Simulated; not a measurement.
# Ba3Cd2Sb4, r2SCAN: a self-consistent calculation at fixed positions

Program: an electronic-structure code (development build), plane waves with its own PAW datasets. The cell is strained, with displaced atoms. It was generated, and needn't be a real material.

## Input

Lengths are in Å, energies in eV and positions fractional. Keys for the starting density, mixing and convergence are left out.

```yaml
crystal:
  lattice:
    - [0.052823, 4.855848, -0.107965]
    - [8.985269, -2.33115, 0.055676]
    - [2.934263, 0.189306, -7.175463]
  atoms:
    - { symbol: Ba, position: [0.106233, 0.321676, 0.411002] }
    - { symbol: Ba, position: [0.825464, 0.696124, 0.624566] }
    - { symbol: Ba, position: [0.03644, 0.983914, 0.964489] }
    - { symbol: Cd, position: [0.275889, 0.680898, 0.975297] }
    - { symbol: Cd, position: [0.671981, 0.333401, 0.071881] }
    - { symbol: Sb, position: [0.174172, 0.358885, 0.800098] }
    - { symbol: Sb, position: [0.775246, 0.565408, 0.217522] }
    - { symbol: Sb, position: [0.542423, 0.986506, 0.692307] }
    - { symbol: Sb, position: [0.491644, 0.970298, 0.297256] }
kpoints:
  mp_grid: { grid: [4, 2, 3], shift: [0.5, 0.5, 0.0] }
magnetization:
  spin_polarized: false
scf:
  occupations: { method: fermi_dirac }
  lower_state_search: "off"
hamiltonian:
  pseudopotentials: { kind: paw }
  xc: r2scan
basis:
  ecutwfc: 500
```

## Result

- Free energy: -60432.5843 eV per cell, -6714.7316 eV per atom (its zero depends on the PAW datasets)
- Energy extrapolated to zero smearing: -60432.5520 eV per cell
- Valence electrons: 130
- k-points at the start of the run: 12
- Spin: not polarised

Electrons near each atom are the smooth valence density's integral over a sphere (radii in Å: Ba 1.40, Cd 1.40, Sb 1.40). The spheres may overlap, only waves up to 11 Å⁻¹ are summed, and the values aren't ionic charges.

| Atom | Electrons |
|---|---|
| Ba 1 | 7.41 |
| Ba 2 | 7.34 |
| Ba 3 | 7.45 |
| Cd 4 | 18.75 |
| Cd 5 | 18.70 |
| Sb 6 | 13.18 |
| Sb 7 | 13.27 |
| Sb 8 | 13.19 |
| Sb 9 | 13.05 |

Long-wave Fourier components of the smooth valence density, as the integral over the cell of the density times exp(-iG·r), in electrons:

| h k l | d, Å | Re | Im |
|---|---|---|---|
| 0 1 0 | 8.342 | -9.44 | 0.45 |
| 0 0 1 | 7.171 | 28.4 | -2.68 |
| 0 1 1 | 6.871 | -19.3 | 8.62 |
| 1 0 0 | 4.663 | -12.9 | 2.11 |
| 1 -1 0 | 4.654 | -26.4 | -0.15 |
| 0 1 -1 | 4.640 | -16.0 | -7.04 |
| 0 2 1 | 4.400 | -16.6 | -7.46 |
| 1 0 1 | 4.204 | 20.4 | 0.90 |
| 0 2 0 | 4.171 | 6.26 | 12.4 |
| 1 -1 -1 | 4.022 | 13.4 | -14.3 |
| 0 1 2 | 3.866 | -10.1 | 8.80 |
| 1 -1 1 | 3.796 | -33.2 | -0.53 |
| 1 1 1 | 3.713 | 24.8 | -5.35 |
| 1 0 -1 | 3.668 | -20.3 | -12.5 |

This state isn't known to be the ground state.
